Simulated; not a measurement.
# Ca3Li3Pb3, PBE: a self-consistent calculation at fixed positions

Program: an electronic-structure code (development build), plane waves with its own PAW datasets. The cell is strained, with displaced atoms. It was generated, and needn't be a real material.

## Input

Lengths are in Å, energies in eV and positions fractional. Keys for the starting density, mixing and convergence are left out.

```yaml
crystal:
  lattice:
    - [2.556996, 4.441554, 0.006004]
    - [-2.557846, 4.442045, 0.005497]
    - [0.00113, 0.014794, 11.389509]
  atoms:
    - { symbol: Ca, position: [0.026559, 0.922674, 0.347821] }
    - { symbol: Ca, position: [0.992919, 0.995536, 0.650335] }
    - { symbol: Ca, position: [0.963234, 0.028916, 0.988185] }
    - { symbol: Li, position: [0.631428, 0.658084, 0.212052] }
    - { symbol: Li, position: [0.659589, 0.697543, 0.780937] }
    - { symbol: Li, position: [0.283043, 0.36135, 0.505952] }
    - { symbol: Pb, position: [0.341223, 0.313024, 0.160716] }
    - { symbol: Pb, position: [0.357601, 0.280075, 0.86334] }
    - { symbol: Pb, position: [0.660576, 0.585144, 0.538519] }
kpoints:
  mp_grid: { grid: [4, 4, 2], shift: [0.0, 0.0, 0.5] }
magnetization:
  spin_polarized: false
scf:
  occupations: { method: fermi_dirac }
  lower_state_search: "off"
hamiltonian:
  pseudopotentials: { kind: paw }
  xc: pbe
basis:
  ecutwfc: 420
```

## Result

- Free energy: -41786.9937 eV per cell, -4642.9993 eV per atom (its zero depends on the PAW datasets)
- Energy extrapolated to zero smearing: -41786.9426 eV per cell
- Valence electrons: 81
- k-points at the start of the run: 16
- Spin: not polarised

Electrons near each atom are the smooth valence density's integral over a sphere (radii in Å: Ca 1.40, Li 1.40, Pb 1.40). The spheres may overlap, only waves up to 11 Å⁻¹ are summed, and the values aren't ionic charges.

| Atom | Electrons |
|---|---|
| Ca 1 | 8.34 |
| Ca 2 | 8.44 |
| Ca 3 | 8.38 |
| Li 4 | 2.53 |
| Li 5 | 2.62 |
| Li 6 | 2.62 |
| Pb 7 | 12.06 |
| Pb 8 | 12.08 |
| Pb 9 | 12.18 |

Long-wave Fourier components of the smooth valence density, as its integral over the cell times exp(-iG·r), in electrons:

| h k l | d, Å | Re | Im |
|---|---|---|---|
| 0 0 1 | 11.389 | -0.34 | 2.79 |
| 0 0 2 | 5.695 | 4.32 | -3.66 |
| 1 1 0 | 4.442 | 5.75 | 6.91 |
| 0 1 0 | 4.433 | 2.51 | -9.75 |
| 1 0 0 | 4.432 | 0.64 | -5.76 |
| 1 1 1 | 4.142 | -2.92 | 15.0 |
| 1 1 -1 | 4.135 | -11.9 | 15.3 |
| 0 1 1 | 4.133 | 6.05 | -15.5 |
| 1 0 1 | 4.133 | -7.86 | -13.2 |
| 0 1 -1 | 4.130 | 4.44 | -18.1 |
| 1 0 -1 | 4.128 | 1.54 | -12.0 |
| 0 0 3 | 3.796 | -9.75 | 11.9 |
| 1 1 2 | 3.507 | -0.01 | -8.42 |
| 1 0 2 | 3.500 | 6.96 | 9.57 |

This state isn't known to be the ground state.
